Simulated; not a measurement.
# CrMg7O8, r2SCAN: a self-consistent calculation at fixed positions

Program: an electronic-structure code (development build), plane waves with its own PAW datasets. The cell is a crystal's, with a point defect. It was generated, and needn't be a real material.

## Input

Lengths are in Å, energies in eV and positions fractional. Keys for the starting density, mixing and convergence are left out.

```yaml
crystal:
  lattice:
    - [0.0, 4.26049986, 4.26049986]
    - [4.26049986, 0.0, 4.26049986]
    - [4.26049986, 4.26049986, 0.0]
  atoms:
    - { symbol: Cr, position: [0.0, 0.0, 0.0], spin: 4.0 }
    - { symbol: Mg, position: [0.0, 0.0, 0.5] }
    - { symbol: Mg, position: [0.0, 0.5, 0.0] }
    - { symbol: Mg, position: [0.0, 0.5, 0.5] }
    - { symbol: Mg, position: [0.5, 0.0, 0.0] }
    - { symbol: Mg, position: [0.5, 0.0, 0.5] }
    - { symbol: Mg, position: [0.5, 0.5, 0.0] }
    - { symbol: Mg, position: [0.5, 0.5, 0.5] }
    - { symbol: O, position: [0.25, 0.25, 0.25] }
    - { symbol: O, position: [0.259994408, 0.259994408, 0.740005592] }
    - { symbol: O, position: [0.259994408, 0.740005592, 0.259994408] }
    - { symbol: O, position: [0.259994408, 0.740005592, 0.740005592] }
    - { symbol: O, position: [0.740005592, 0.259994408, 0.259994408] }
    - { symbol: O, position: [0.740005592, 0.259994408, 0.740005592] }
    - { symbol: O, position: [0.740005592, 0.740005592, 0.259994408] }
    - { symbol: O, position: [0.75, 0.75, 0.75] }
kpoints:
  mp_grid: { grid: [4, 4, 4], shift: [0.0, 0.0, 0.0] }
magnetization:
  spin_polarized: true
scf:
  occupations: { method: gaussian, width: 0.0617 }
hamiltonian:
  pseudopotentials: { kind: paw }
  xc: r2scan
basis:
  ecutwfc: 500
```

## Result

- Free energy: -21439.6076 eV per cell, -1339.9755 eV per atom (its zero depends on the PAW datasets)
- Energy extrapolated to zero smearing: -21439.6071 eV per cell
- Valence electrons: 132
- k-points at the start of the run: 36 (the crystal's symmetry wasn't imposed)
- Spin: collinear
- Total spin moment of the cell: about 4.0 μB

Electrons near each atom are the smooth valence density's integral over a sphere (radii in Å: Cr 1.40, Mg 1.40, O 0.95). The spheres may overlap, only waves up to 11 Å⁻¹ are summed, and the values aren't ionic charges. The spin moments are the program's own, from other spheres that don't overlap.

| Atom | Electrons | Spin moment, μB |
|---|---|---|
| Cr 1 | 13.23 | 3.28 |
| Mg 2 | 9.56 | 0.00 |
| Mg 3 | 9.56 | 0.00 |
| Mg 4 | 9.56 | 0.00 |
| Mg 5 | 9.56 | 0.00 |
| Mg 6 | 9.56 | 0.00 |
| Mg 7 | 9.56 | 0.00 |
| Mg 8 | 9.98 | 0.00 |
| O 9 | 5.80 | 0.00 |
| O 10 | 5.80 | 0.04 |
| O 11 | 5.80 | 0.04 |
| O 12 | 5.80 | 0.00 |
| O 13 | 5.80 | 0.00 |
| O 14 | 5.80 | 0.04 |
| O 15 | 5.80 | 0.04 |
| O 16 | 5.80 | 0.00 |

Long-wave Fourier components of the smooth valence density, as its integral over the cell times exp(-iG·r), in electrons:

| h k l | d, Å | Re | Im |
|---|---|---|---|
| 0 0 1 | 4.920 | 1.16 | 0.00 |
| 0 1 0 | 4.920 | 1.16 | 0.00 |
| 1 0 0 | 4.920 | 1.16 | 0.00 |
| 1 1 1 | 4.920 | 1.16 | 0.00 |
| 0 1 1 | 4.261 | 3.25 | 0.00 |
| 1 0 1 | 4.261 | 3.13 | 0.00 |
| 1 1 0 | 4.261 | 3.13 | 0.00 |
| 0 1 -1 | 3.013 | 2.42 | 0.00 |
| 1 0 -1 | 3.013 | 2.52 | 0.00 |
| 1 1 2 | 3.013 | 2.52 | 0.00 |
| 1 2 1 | 3.013 | 2.52 | 0.00 |
| 1 -1 0 | 3.013 | 2.52 | 0.00 |
| 2 1 1 | 3.013 | 2.42 | 0.00 |
| 0 1 2 | 2.569 | 2.40 | 0.00 |

This state isn't known to be the ground state.
